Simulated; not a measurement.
# RhAs2, PBE with spin-orbit coupling: a self-consistent calculation at fixed positions

Program: an electronic-structure code (development build), plane waves with its own PAW datasets. The cell is a known structure type with other elements put in, at an estimated volume. It was generated, and needn't be a real material.

## Input

Lengths are in Å, energies in eV and positions fractional. Keys for the starting density, mixing and convergence are left out.

```yaml
crystal:
  lattice:
    - [0.0, 2.98103012, 2.98103012]
    - [2.98103012, 0.0, 2.98103012]
    - [2.98103012, 2.98103012, 0.0]
  atoms:
    - { symbol: Rh, position: [0.0, 0.0, 0.0], spin: 1, spin_axis: [0.70711, 0.70711, 0.0] }
    - { symbol: As, position: [0.25, 0.25, 0.25] }
    - { symbol: As, position: [0.75, 0.75, 0.75] }
kpoints:
  mp_grid: { grid: [5, 5, 5], shift: [0.0, 0.0, 0.0] }
magnetization:
  noncollinear: true
  spin_orbit: true
scf:
  occupations: { method: fermi_dirac }
hamiltonian:
  pseudopotentials: { kind: paw_fr }
  xc: pbe
basis:
  ecutwfc: 420
```

## Result

- Free energy: -16118.0906 eV per cell, -5372.6969 eV per atom (its zero depends on the PAW datasets)
- Energy extrapolated to zero smearing: -16118.0604 eV per cell
- Valence electrons: 47
- k-points at the start of the run: 27
- Spin: spinor wavefunctions, with every site's spin moment under 0.01 μB

Electrons near each atom are the smooth valence density's integral over a sphere (radii in Å: Rh 1.40, As 1.40). The spheres may overlap, only waves up to 11 Å⁻¹ are summed, and the values aren't ionic charges.

| Atom | Electrons |
|---|---|
| Rh 1 | 16.52 |
| As 2 | 14.10 |
| As 3 | 14.10 |

Long-wave Fourier components of the smooth valence density, as the integral over the cell of the density times exp(-iG·r), in electrons:

| h k l | d, Å | Re | Im |
|---|---|---|---|
| 1 1 1 | 3.442 | 11.9 | 0.00 |
| 0 0 1 | 3.442 | 11.9 | 0.00 |
| 0 1 0 | 3.442 | 11.9 | 0.00 |
| 1 0 0 | 3.442 | 11.9 | 0.00 |
| 0 1 1 | 2.981 | -9.27 | 0.00 |
| 1 0 1 | 2.981 | -9.27 | 0.00 |
| 1 1 0 | 2.981 | -9.27 | 0.00 |
| 0 1 -1 | 2.108 | 22.2 | 0.00 |
| 1 0 -1 | 2.108 | 22.2 | 0.00 |
| 1 1 2 | 2.108 | 22.2 | 0.00 |
| 1 2 1 | 2.108 | 22.2 | 0.00 |
| 1 -1 0 | 2.108 | 22.2 | 0.00 |
| 2 1 1 | 2.108 | 22.2 | 0.00 |
| 0 2 1 | 1.798 | 5.47 | 0.00 |

This state isn't known to be the ground state.
